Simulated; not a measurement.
# Ni5La2B4, r2SCAN: a self-consistent calculation at fixed positions

Program: an electronic-structure code (development build), plane waves with its own PAW datasets. The cell is strained, with displaced atoms. It was generated, and needn't be a real material.

## Input

Lengths are in Å, energies in eV and positions fractional. Keys for the starting density, mixing and convergence are left out.

```yaml
crystal:
  lattice:
    - [0.060437, 5.120871, 0.10266]
    - [4.808875, -2.505524, -0.108336]
    - [1.254155, 2.466515, -5.683483]
  atoms:
    - { symbol: Ni, position: [0.42869, 0.236599, 0.862081] }
    - { symbol: Ni, position: [0.046657, 0.717409, 0.14265] }
    - { symbol: Ni, position: [0.487643, 0.689586, 0.169839] }
    - { symbol: Ni, position: [0.953866, 0.298087, 0.866722] }
    - { symbol: La, position: [0.094635, 0.873963, 0.658128] }
    - { symbol: La, position: [0.885871, 0.142323, 0.325844] }
    - { symbol: B, position: [0.363761, 0.587816, 0.841769] }
    - { symbol: B, position: [0.63017, 0.398001, 0.152478] }
    - { symbol: B, position: [0.457717, 0.075783, 0.148991] }
    - { symbol: B, position: [0.511444, 0.933449, 0.879619] }
    - { symbol: Ni, position: [0.530882, 0.495561, 0.482575] }
kpoints:
  mp_grid: { grid: [4, 4, 3], shift: [0.0, 0.0, 0.0] }
magnetization:
  spin_polarized: false
scf:
  occupations: { method: gaussian, width: 0.0137 }
  lower_state_search: "off"
hamiltonian:
  pseudopotentials: { kind: paw }
  xc: r2scan
basis:
  ecutwfc: 500
```

## Result

- Free energy: -42385.5428 eV per cell, -3853.2312 eV per atom (its zero depends on the PAW datasets)
- Energy extrapolated to zero smearing: -42385.5425 eV per cell
- Valence electrons: 124
- k-points at the start of the run: 26
- Spin: not polarised

Electrons near each atom are the smooth valence density's integral over a sphere (radii in Å: Ni 1.38, La 1.40, B 1.15). The spheres may overlap, only waves up to 11 Å⁻¹ are summed, and the values aren't ionic charges.

| Atom | Electrons |
|---|---|
| Ni 1 | 18.32 |
| Ni 2 | 18.20 |
| Ni 3 | 18.09 |
| Ni 4 | 18.12 |
| La 5 | 8.33 |
| La 6 | 8.34 |
| B 7 | 3.05 |
| B 8 | 3.27 |
| B 9 | 3.34 |
| B 10 | 3.30 |
| Ni 11 | 17.88 |

Long-wave Fourier components of the smooth valence density, as its integral over the cell times exp(-iG·r), in electrons:

| h k l | d, Å | Re | Im |
|---|---|---|---|
| 0 0 1 | 5.717 | 21.6 | -5.00 |
| 0 1 0 | 4.719 | -18.9 | -1.92 |
| 1 -1 0 | 4.347 | 7.38 | -4.26 |
| 1 0 1 | 4.343 | 15.0 | -3.58 |
| 1 0 0 | 4.133 | -11.7 | -4.78 |
| 0 1 1 | 4.112 | 40.6 | 3.33 |
| 1 -1 1 | 3.959 | -13.0 | 0.62 |
| 0 1 -1 | 3.299 | -29.6 | -9.19 |
| 1 -1 -1 | 3.112 | -25.8 | 2.39 |
| 1 0 2 | 3.033 | -16.1 | 0.25 |
| 0 0 2 | 2.858 | -5.74 | 4.72 |
| 1 0 -1 | 2.825 | 6.87 | -10.4 |
| 1 1 1 | 2.752 | -17.5 | -9.61 |
| 0 1 2 | 2.726 | 38.5 | -4.78 |

This state isn't known to be the ground state.
